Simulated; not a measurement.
# Ga8Tm2, PBE +U: a self-consistent calculation at fixed positions

Program: an electronic-structure code (development build), plane waves with its own PAW datasets. The cell is a known structure type with other elements put in, at an estimated volume. It was generated, and needn't be a real material.

## Input

Lengths are in Å, energies in eV and positions fractional. Keys for the starting density, mixing and convergence are left out.

```yaml
crystal:
  lattice:
    - [0.0, 8.88350613, 0.0]
    - [4.44175307, 0.0, 0.0]
    - [2.22087603, 2.22087603, -5.37900335]
  atoms:
    - { symbol: Ga, position: [0.19, 0.38, 0.24] }
    - { symbol: Ga, position: [0.69, 0.38, 0.24] }
    - { symbol: Ga, position: [0.31, 0.62, 0.76] }
    - { symbol: Ga, position: [0.81, 0.62, 0.76] }
    - { symbol: Tm, position: [0.0, 0.0, 0.0] }
    - { symbol: Tm, position: [0.5, 0.0, 0.0] }
    - { symbol: Ga, position: [0.375, 0.25, 0.5] }
    - { symbol: Ga, position: [0.875, 0.25, 0.5] }
    - { symbol: Ga, position: [0.125, 0.75, 0.5] }
    - { symbol: Ga, position: [0.625, 0.75, 0.5] }
kpoints:
  mp_grid: { grid: [3, 5, 4], shift: [0.5, 0.0, 0.5] }
magnetization:
  spin_polarized: true
scf:
  occupations: { method: fermi_dirac }
hamiltonian:
  pseudopotentials: { kind: paw }
  xc: pbe
  hubbard:
    projectors: all-electron-ortho-atomic
    sites: [{ species: Tm, l: f, u_eff: 2.69 }]
basis:
  ecutwfc: 420
```

## Result

- Free energy: -56090.3746 eV per cell, -5609.0375 eV per atom (its zero depends on the PAW datasets)
- Energy extrapolated to zero smearing: -56090.3119 eV per cell
- Valence electrons: 150
- k-points at the start of the run: 30
- Spin: collinear
- Total spin moment of the cell: about 2.2 μB

Electrons near each atom are the smooth valence density's integral over a sphere (radii in Å: Ga 1.40, Tm 1.40). The spheres may overlap, only waves up to 11 Å⁻¹ are summed, and the values aren't ionic charges. The spin moments are the program's own, from other spheres that don't overlap.

| Atom | Electrons | Spin moment, μB |
|---|---|---|
| Ga 1 | 12.09 | 0.00 |
| Ga 2 | 12.09 | 0.00 |
| Ga 3 | 12.09 | 0.00 |
| Ga 4 | 12.09 | 0.00 |
| Tm 5 | 20.74 | 1.09 |
| Tm 6 | 20.74 | 1.09 |
| Ga 7 | 12.05 | 0.00 |
| Ga 8 | 12.05 | 0.00 |
| Ga 9 | 12.05 | 0.00 |
| Ga 10 | 12.05 | 0.00 |

Long-wave Fourier components of the smooth valence density, as its integral over the cell times exp(-iG·r), in electrons:

| h k l | d, Å | Re | Im |
|---|---|---|---|
| 0 0 1 | 5.379 | -2.86 | 0.00 |
| 2 0 0 | 4.106 | 5.88 | 0.00 |
| 0 1 0 | 4.106 | 5.86 | 0.00 |
| 0 1 1 | 4.106 | 5.87 | 0.00 |
| 2 0 1 | 4.106 | 5.88 | 0.00 |
| 2 1 1 | 3.141 | 32.3 | 0.00 |
| 2 -1 0 | 3.141 | 32.3 | 0.00 |
| 2 0 -1 | 2.790 | 52.6 | 0.00 |
| 0 1 -1 | 2.790 | 52.6 | 0.00 |
| 0 1 2 | 2.790 | 52.6 | 0.00 |
| 2 0 2 | 2.790 | 52.6 | 0.00 |
| 2 1 0 | 2.712 | 66.2 | 0.00 |
| 2 -1 -1 | 2.712 | 66.2 | 0.00 |
| 2 -1 1 | 2.712 | 66.2 | 0.00 |

This state isn't known to be the ground state. An open f shell has many self-consistent states, and a run often ends in a higher one.
